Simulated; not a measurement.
# MoCu2S4, B3LYP: a self-consistent calculation at fixed positions

Program: an electronic-structure code (development build), plane waves with its own PAW datasets. The cell is a known structure type with other elements put in, at an estimated volume. It was generated, and needn't be a real material.

## Input

Lengths are in Å, energies in eV and positions fractional. Keys for the starting density, mixing and convergence are left out.

```yaml
crystal:
  lattice:
    - [0.0, 5.498807, 0.0]
    - [5.498807, 0.0, 0.0]
    - [2.749403, 2.749403, -5.084771]
  atoms:
    - { symbol: Mo, position: [0.0, 0.0, 0.0] }
    - { symbol: Cu, position: [0.0, 0.5, 0.0] }
    - { symbol: Cu, position: [0.5, 0.0, 0.0] }
    - { symbol: S, position: [0.357, 0.357, 0.7622] }
    - { symbol: S, position: [0.643, 0.1192, 0.2378] }
    - { symbol: S, position: [0.8808, 0.8808, 0.7622] }
    - { symbol: S, position: [0.1192, 0.643, 0.2378] }
kpoints:
  mp_grid: { grid: [2, 2, 2], shift: [0, 0, 0] }
magnetization:
  spin_polarized: false
scf:
  occupations: { method: fermi_dirac }
hamiltonian:
  pseudopotentials: { kind: paw }
  xc: b3lyp
basis:
  ecutwfc: 420
```

## Result

The hybrid ran on the mesh above. Its free energy and density were then corrected to a 4×4×4 mesh, by adding the change that a BLYP run showed between the two meshes.

- Free energy: -21862.7149 eV per cell, -3123.2450 eV per atom (its zero depends on the PAW datasets)
- Valence electrons: 76
- k-points at the start of the run: 4
- Spin: not polarised

Electrons near each atom are the smooth valence density's integral over a sphere (radii in Å: Mo 1.40, Cu 1.40, S 1.32). The spheres may overlap, only waves up to 11 Å⁻¹ are summed, and the values aren't ionic charges.

| Atom | Electrons |
|---|---|
| Mo 1 | 13.11 |
| Cu 2 | 18.91 |
| Cu 3 | 18.91 |
| S 4 | 5.50 |
| S 5 | 5.50 |
| S 6 | 5.50 |
| S 7 | 5.50 |

Long-wave Fourier components of the smooth valence density, as its integral over the cell times exp(-iG·r), in electrons:

| h k l | d, Å | Re | Im |
|---|---|---|---|
| 0 0 1 | 5.085 | 46.5 | 0.00 |
| 0 1 1 | 4.837 | 11.7 | 0.00 |
| 1 0 0 | 4.837 | 11.7 | 0.00 |
| 1 0 1 | 4.837 | 11.7 | 0.00 |
| 0 1 0 | 4.837 | 11.7 | 0.00 |
| 1 1 1 | 3.888 | -22.4 | 0.00 |
| 1 -1 0 | 3.888 | -22.4 | 0.00 |
| 1 -1 -1 | 3.089 | -21.7 | -10.9 |
| 1 1 0 | 3.089 | -21.7 | 10.9 |
| 1 1 2 | 3.089 | -21.7 | -10.9 |
| 1 -1 1 | 3.089 | -21.7 | 10.9 |
| 0 1 2 | 2.886 | 6.79 | 0.00 |
| 1 0 2 | 2.886 | 6.79 | 0.00 |
| 1 0 -1 | 2.886 | 6.79 | 0.00 |

This state isn't known to be the ground state.
